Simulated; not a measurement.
# Nb2Se2B, r2SCAN with spin-orbit coupling: a self-consistent calculation at fixed positions

Program: an electronic-structure code (development build), plane waves with its own PAW datasets. The cell is a known structure type with other elements put in, at an estimated volume. It was generated, and needn't be a real material.

## Input

Lengths are in Å, energies in eV and positions fractional. Keys for the starting density, mixing and convergence are left out.

```yaml
crystal:
  lattice:
    - [1.681411, 2.912282, 0.0]
    - [-1.681411, 2.912282, 0.0]
    - [0.0, -1.941521, 8.718614]
  atoms:
    - { symbol: Nb, position: [0.374, 0.374, 0.122], spin: 1, spin_axis: [0.0, -0.21736, 0.97609] }
    - { symbol: Nb, position: [0.626, 0.626, 0.878], spin: 1, spin_axis: [0.0, -0.21736, 0.97609] }
    - { symbol: Se, position: [0.23, 0.23, 0.69] }
    - { symbol: Se, position: [0.77, 0.77, 0.31] }
    - { symbol: B, position: [0.0, 0.0, 0.0] }
kpoints:
  mp_grid: { grid: [6, 6, 2], shift: [0.0, 0.0, 0.0] }
magnetization:
  noncollinear: true
  spin_orbit: true
scf:
  occupations: { method: gaussian, width: 0.1366 }
hamiltonian:
  pseudopotentials: { kind: paw_fr }
  xc: r2scan
basis:
  ecutwfc: 500
```

## Result

- Free energy: -20226.1716 eV per cell, -4045.2343 eV per atom (its zero depends on the PAW datasets)
- Energy extrapolated to zero smearing: -20226.1635 eV per cell
- Valence electrons: 61
- k-points at the start of the run: 26
- Spin: spinor wavefunctions, with every site's spin moment under 0.01 μB

Electrons near each atom are the smooth valence density's integral over a sphere (radii in Å: Nb 1.40, Se 1.40, B 1.15). The spheres may overlap, only waves up to 11 Å⁻¹ are summed, and the values aren't ionic charges.

| Atom | Electrons |
|---|---|
| Nb 1 | 11.80 |
| Nb 2 | 11.80 |
| Se 3 | 15.23 |
| Se 4 | 15.23 |
| B 5 | 3.46 |

Long-wave Fourier components of the smooth valence density, as its integral over the cell times exp(-iG·r), in electrons:

| h k l | d, Å | Re | Im |
|---|---|---|---|
| 0 0 1 | 8.719 | 8.69 | 0.00 |
| 0 0 2 | 4.359 | -16.2 | 0.00 |
| 0 0 3 | 2.906 | 12.0 | 0.00 |
| 0 1 0 | 2.894 | -5.08 | 0.00 |
| 1 0 0 | 2.894 | -5.08 | 0.00 |
| 1 1 -1 | 2.894 | -5.08 | 0.00 |
| 0 1 -1 | 2.843 | -19.2 | 0.00 |
| 1 0 -1 | 2.843 | -19.2 | 0.00 |
| 1 1 0 | 2.843 | -19.2 | 0.00 |
| 0 1 1 | 2.660 | 7.12 | 0.00 |
| 1 0 1 | 2.660 | 7.12 | 0.00 |
| 1 1 -2 | 2.660 | 7.12 | 0.00 |
| 0 1 -2 | 2.545 | 20.0 | 0.00 |
| 1 0 -2 | 2.545 | 20.0 | 0.00 |

This state isn't known to be the ground state.
